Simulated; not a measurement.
# N2H12B2, PBE: a self-consistent calculation at fixed positions

Program: an electronic-structure code (development build), plane waves with its own PAW datasets. The cell is strained, with displaced atoms. It was generated, and needn't be a real material.

## Input

Lengths are in Å, energies in eV and positions fractional. Keys for the starting density, mixing and convergence are left out.

```yaml
crystal:
  lattice:
    - [5.280314, -0.064701, 0.006884]
    - [-0.058609, 4.808759, -0.063698]
    - [0.006362, -0.064988, 4.890851]
  atoms:
    - { symbol: "N", position: [0.000688, 0.218532, 0.319169] }
    - { symbol: "N", position: [0.501519, 0.772414, 0.820542] }
    - { symbol: H, position: [0.002096, 0.446189, 0.352372] }
    - { symbol: H, position: [0.514553, 0.543904, 0.849615] }
    - { symbol: H, position: [0.146364, 0.159328, 0.406597] }
    - { symbol: H, position: [0.361299, 0.855651, 0.891468] }
    - { symbol: H, position: [0.856202, 0.143547, 0.398043] }
    - { symbol: H, position: [0.635028, 0.860919, 0.876652] }
    - { symbol: B, position: [0.991601, 0.195974, 0.99558] }
    - { symbol: B, position: [0.501436, 0.817661, 0.496441] }
    - { symbol: H, position: [0.009854, 0.959748, 0.934403] }
    - { symbol: H, position: [0.4956, 0.041603, 0.433167] }
    - { symbol: H, position: [0.175199, 0.25367, 0.89549] }
    - { symbol: H, position: [0.313517, 0.739535, 0.399604] }
    - { symbol: H, position: [0.822086, 0.25682, 0.914176] }
    - { symbol: H, position: [0.689318, 0.737607, 0.4096] }
kpoints:
  mp_grid: { grid: [4, 4, 4], shift: [0.0, 0.5, 0.0] }
magnetization:
  spin_polarized: false
scf:
  occupations: { method: fermi_dirac }
  lower_state_search: "off"
hamiltonian:
  pseudopotentials: { kind: paw }
  xc: pbe
basis:
  ecutwfc: 420
```

## Result

- Free energy: -1271.3601 eV per cell, -79.4600 eV per atom (its zero depends on the PAW datasets)
- Energy extrapolated to zero smearing: -1271.3601 eV per cell
- Valence electrons: 28
- k-points at the start of the run: 32
- Spin: not polarised

Electrons near each atom are the smooth valence density's integral over a sphere (radii in Å: N 1.02, H 0.66, B 1.15). The spheres may overlap, only waves up to 11 Å⁻¹ are summed, and the values aren't ionic charges.

| Atom | Electrons |
|---|---|
| N 1 | 5.70 |
| N 2 | 5.77 |
| H 3 | 0.81 |
| H 4 | 0.78 |
| H 5 | 1.12 |
| H 6 | 1.18 |
| H 7 | 1.15 |
| H 8 | 1.33 |
| B 9 | 4.09 |
| B 10 | 3.93 |
| H 11 | 0.83 |
| H 12 | 0.86 |
| H 13 | 0.86 |
| H 14 | 0.84 |
| H 15 | 0.94 |
| H 16 | 0.84 |

Long-wave Fourier components of the smooth valence density, as its integral over the cell times exp(-iG·r), in electrons:

| h k l | d, Å | Re | Im |
|---|---|---|---|
| 1 0 0 | 5.279 | 0.08 | 0.14 |
| 0 0 1 | 4.890 | -0.06 | 0.12 |
| 0 1 0 | 4.806 | 5.07 | -0.10 |
| 1 -1 0 | 3.598 | 0.05 | 13.6 |
| 1 0 1 | 3.591 | 0.91 | -7.20 |
| 1 0 -1 | 3.583 | 1.05 | 7.44 |
| 1 1 0 | 3.512 | 0.03 | -13.4 |
| 0 1 -1 | 3.474 | 6.35 | -0.43 |
| 0 1 1 | 3.383 | -6.56 | -0.51 |
| 1 -1 1 | 2.928 | 1.45 | -0.06 |
| 1 1 -1 | 2.877 | 1.74 | 0.20 |
| 1 -1 -1 | 2.869 | 1.59 | 0.23 |
| 1 1 1 | 2.828 | 2.03 | -0.55 |
| 2 0 0 | 2.640 | 8.66 | -0.12 |

This state isn't known to be the ground state.
